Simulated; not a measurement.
# RuC5N5, PBE: a self-consistent calculation at fixed positions

Program: an electronic-structure code (development build), plane waves with its own PAW datasets. The system is an isolated atom, molecule or cluster in a periodic box.

## Input

Lengths are in Å, energies in eV and positions fractional. Keys for the starting density, mixing and convergence are left out.

```yaml
crystal:
  lattice:
    - [16.527963, 0.0, 0.0]
    - [0.0, 16.434207, 0.0]
    - [0.0, 0.0, 17.027936]
  atoms:
    - { symbol: Ru, position: [0.535276501, 0.491945307, 0.500578966] }
    - { symbol: C, position: [0.620976274, 0.3922856, 0.46589392] }
    - { symbol: "N", position: [0.664898295, 0.337013422, 0.451328113] }
    - { symbol: C, position: [0.402777247, 0.479854626, 0.473068113] }
    - { symbol: "N", position: [0.335101705, 0.474646712, 0.460923505] }
    - { symbol: C, position: [0.585770474, 0.602848081, 0.559097485] }
    - { symbol: "N", position: [0.609565539, 0.662986578, 0.587031133] }
    - { symbol: C, position: [0.552996632, 0.54817294, 0.380277658] }
    - { symbol: "N", position: [0.565913583, 0.582067362, 0.325262473] }
    - { symbol: C, position: [0.521476972, 0.437722002, 0.616260513] }
    - { symbol: "N", position: [0.510549052, 0.404585976, 0.674737527] }
kpoints:
  mp_grid: { grid: [1, 1, 1], shift: [0.0, 0.0, 0.0] }
magnetization:
  spin_polarized: false
scf:
  occupations: { method: fermi_dirac, width: 0.0831 }
  lower_state_search: "off"
hamiltonian:
  pseudopotentials: { kind: paw }
  xc: pbe
total_charge: 1
basis:
  ecutwfc: 420
```

## Result

- Free energy: -9028.8047 eV per cell, -820.8004 eV per atom (its zero depends on the PAW datasets)
- Energy extrapolated to zero smearing: -9028.6517 eV per cell
- Valence electrons: 60
- k-points at the start of the run: 1
- Spin: not polarised

Electrons near each atom are the smooth valence density's integral over a sphere (radii in Å: Ru 1.40, C 1.06, N 1.02). The spheres may overlap, only waves up to 11 Å⁻¹ are summed, and the values aren't ionic charges.

| Atom | Electrons |
|---|---|
| Ru 1 | 14.66 |
| C 2 | 4.34 |
| N 3 | 5.01 |
| C 4 | 4.54 |
| N 5 | 5.15 |
| C 6 | 4.44 |
| N 7 | 5.08 |
| C 8 | 4.69 |
| N 9 | 5.24 |
| C 10 | 4.56 |
| N 11 | 5.13 |

Long-wave Fourier components of the smooth valence density, as its integral over the cell times exp(-iG·r), in electrons:

| h k l | d, Å | Re | Im |
|---|---|---|---|
| 0 0 1 | 17.028 | -50.1 | -0.21 |
| 1 0 0 | 16.528 | -49.7 | 12.9 |
| 0 1 0 | 16.434 | -50.5 | -2.78 |
| 1 0 1 | 11.860 | 40.9 | -11.5 |
| 1 0 -1 | 11.860 | 40.7 | -9.21 |
| 0 1 1 | 11.825 | 43.7 | 4.03 |
| 0 1 -1 | 11.825 | 41.0 | 1.90 |
| 1 1 0 | 11.654 | 42.3 | -6.85 |
| 1 -1 0 | 11.654 | 43.0 | -9.01 |
| 1 1 1 | 9.617 | -38.3 | 3.42 |
| 1 1 -1 | 9.617 | -33.0 | 6.28 |
| 1 -1 1 | 9.617 | -32.4 | 8.83 |
| 1 -1 -1 | 9.617 | -37.3 | 5.41 |
| 0 0 2 | 8.514 | 29.1 | 0.94 |

This state isn't known to be the ground state.
